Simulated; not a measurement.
# NiOCl4, LDA +U with spin-orbit coupling: a self-consistent calculation at fixed positions

Program: an electronic-structure code (development build), plane waves with its own PAW datasets. The cell is a known structure type with other elements put in, then strained and with its atoms displaced. It was generated, and needn't be a real material.

## Input

Lengths are in Å, energies in eV and positions fractional. Keys for the starting density, mixing and convergence are left out.

```yaml
crystal:
  lattice:
    - [-0.011396, 0.010296, 3.874327]
    - [4.133471, -4.105023, 1.91414]
    - [4.134185, 4.09434, -1.938331]
  atoms:
    - { symbol: Ni, position: [0.994797, 0.98789, 0.988758], spin: 2, spin_axis: [-0.00294, 0.00266, 0.99999] }
    - { symbol: O, position: [0.547281, 0.991779, 0.011089] }
    - { symbol: Cl, position: [0.333781, 0.809034, 0.3289] }
    - { symbol: Cl, position: [0.148986, 0.667835, 0.800012] }
    - { symbol: Cl, position: [0.816167, 0.193547, 0.678001] }
    - { symbol: Cl, position: [0.024774, 0.313169, 0.194697] }
kpoints:
  mp_grid: { grid: [5, 3, 3], shift: [0.0, 0.5, 0.5] }
magnetization:
  noncollinear: true
  spin_orbit: true
scf:
  occupations: { method: cold, width: 0.0776 }
hamiltonian:
  pseudopotentials: { kind: paw_fr }
  xc: lda
  hubbard:
    projectors: all-electron-ortho-atomic
    sites: [{ species: Ni, l: d, u_eff: 2.86 }]
basis:
  ecutwfc: 420
```

## Result

- Free energy: -10500.2802 eV per cell, -1750.0467 eV per atom (its zero depends on the PAW datasets)
- Energy extrapolated to zero smearing: -10500.2789 eV per cell
- Valence electrons: 52
- k-points at the start of the run: 45
- Spin: spinor wavefunctions
- Total spin moment of the cell: about (0.3, 2.0, 1.3) μB

Electrons near each atom are the smooth valence density's integral over a sphere (radii in Å: Ni 1.38, O 0.95, Cl 1.28). The spheres may overlap, only waves up to 11 Å⁻¹ are summed, and the values aren't ionic charges. The spin moments are the program's own, under a smooth weight round each atom that overlaps its neighbours', so an atom can show some of a neighbour's spin and they needn't add up to the total.

| Atom | Electrons | Spin moment (x, y, z), μB |
|---|---|---|
| Ni 1 | 18.33 | 0.03, 0.24, 0.15 |
| O 2 | 5.35 | 0.10, 0.77, 0.49 |
| Cl 3 | 5.98 | 0.03, 0.22, 0.14 |
| Cl 4 | 6.01 | 0.03, 0.18, 0.12 |
| Cl 5 | 6.02 | 0.02, 0.19, 0.11 |
| Cl 6 | 5.97 | 0.03, 0.23, 0.14 |

Eigenvalues of the Hubbard occupation matrices (spin and orbital together):

- Ni 1 3d: 0.65 0.66 0.66 0.67 0.89 0.90 0.99 0.99 0.99 1.00

Long-wave Fourier components of the smooth valence density, as its integral over the cell times exp(-iG·r), in electrons:

| h k l | d, Å | Re | Im |
|---|---|---|---|
| 0 1 0 | 5.833 | 20.8 | 1.19 |
| 0 0 1 | 5.818 | 20.3 | 0.95 |
| 0 1 1 | 4.134 | 16.8 | 1.21 |
| 0 1 -1 | 4.105 | 17.2 | 0.84 |
| 1 0 -1 | 3.516 | 16.1 | -2.53 |
| 1 0 0 | 3.511 | 16.0 | -1.90 |
| 1 1 0 | 3.500 | 15.9 | -0.50 |
| 1 1 -1 | 3.497 | 15.9 | -2.08 |
| 0 2 0 | 2.917 | 8.34 | 2.00 |
| 0 0 2 | 2.909 | 8.24 | 1.29 |
| 1 -1 -1 | 2.684 | 8.34 | 0.92 |
| 1 -1 0 | 2.678 | 0.71 | 5.57 |
| 1 0 -2 | 2.675 | 0.22 | 3.99 |
| 1 0 1 | 2.668 | 7.77 | 3.24 |

This state isn't known to be the ground state.
